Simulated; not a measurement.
# Tl2Cl2, r2SCAN with spin-orbit coupling: a self-consistent calculation at fixed positions

Program: an electronic-structure code (development build), plane waves with its own PAW datasets. The cell is strained, with displaced atoms. It was generated, and needn't be a real material.

## Input

Lengths are in Å, energies in eV and positions fractional. Keys for the starting density, mixing and convergence are left out.

```yaml
crystal:
  lattice:
    - [3.954902, 0.004601, -3.943619]
    - [-0.001098, 3.942416, -0.005699]
    - [3.961367, -0.006797, 3.950084]
  atoms:
    - { symbol: Tl, position: [0.049012, 0.042833, 0.994965] }
    - { symbol: Tl, position: [0.508087, 0.98599, 0.481345] }
    - { symbol: Cl, position: [0.987459, 0.50156, 0.507235] }
    - { symbol: Cl, position: [0.481525, 0.48114, 0.952903] }
kpoints:
  mp_grid: { grid: [3, 5, 3], shift: [0.0, 0.0, 0.5] }
magnetization:
  noncollinear: true
  spin_orbit: true
scf:
  occupations: { method: methfessel_paxton, width: 0.025 }
hamiltonian:
  pseudopotentials: { kind: paw_fr }
  xc: r2scan
basis:
  ecutwfc: 500
```

## Result

- Free energy: -25021.9350 eV per cell, -6255.4837 eV per atom (its zero depends on the PAW datasets)
- Energy extrapolated to zero smearing: -25021.9350 eV per cell
- Valence electrons: 40
- k-points at the start of the run: 23
- Spin: spinor wavefunctions, with every site's spin moment under 0.01 μB

Electrons near each atom are the smooth valence density's integral over a sphere (radii in Å: Tl 1.40, Cl 1.28). The spheres may overlap, only waves up to 11 Å⁻¹ are summed, and the values aren't ionic charges.

| Atom | Electrons |
|---|---|
| Tl 1 | 11.11 |
| Tl 2 | 11.10 |
| Cl 3 | 6.16 |
| Cl 4 | 6.17 |

Long-wave Fourier components of the smooth valence density, as the integral over the cell of the density times exp(-iG·r), in electrons:

| h k l | d, Å | Re | Im |
|---|---|---|---|
| 0 0 1 | 5.594 | -0.18 | 1.07 |
| 1 0 0 | 5.585 | -0.42 | -2.84 |
| 1 0 1 | 3.958 | 7.88 | -3.86 |
| 1 0 -1 | 3.947 | 7.31 | -4.08 |
| 0 1 0 | 3.942 | 7.50 | -2.06 |
| 0 1 -1 | 3.226 | -0.26 | -1.11 |
| 1 1 0 | 3.223 | -1.28 | -3.65 |
| 0 1 1 | 3.219 | 0.29 | -5.04 |
| 1 -1 0 | 3.218 | 0.09 | 0.37 |
| 0 0 2 | 2.797 | 18.4 | 3.38 |
| 1 -1 1 | 2.794 | 19.0 | 0.88 |
| 1 1 -1 | 2.793 | 17.9 | -3.96 |
| 2 0 0 | 2.792 | 17.8 | -3.07 |
| 1 1 1 | 2.792 | 17.7 | -0.62 |

This state isn't known to be the ground state.
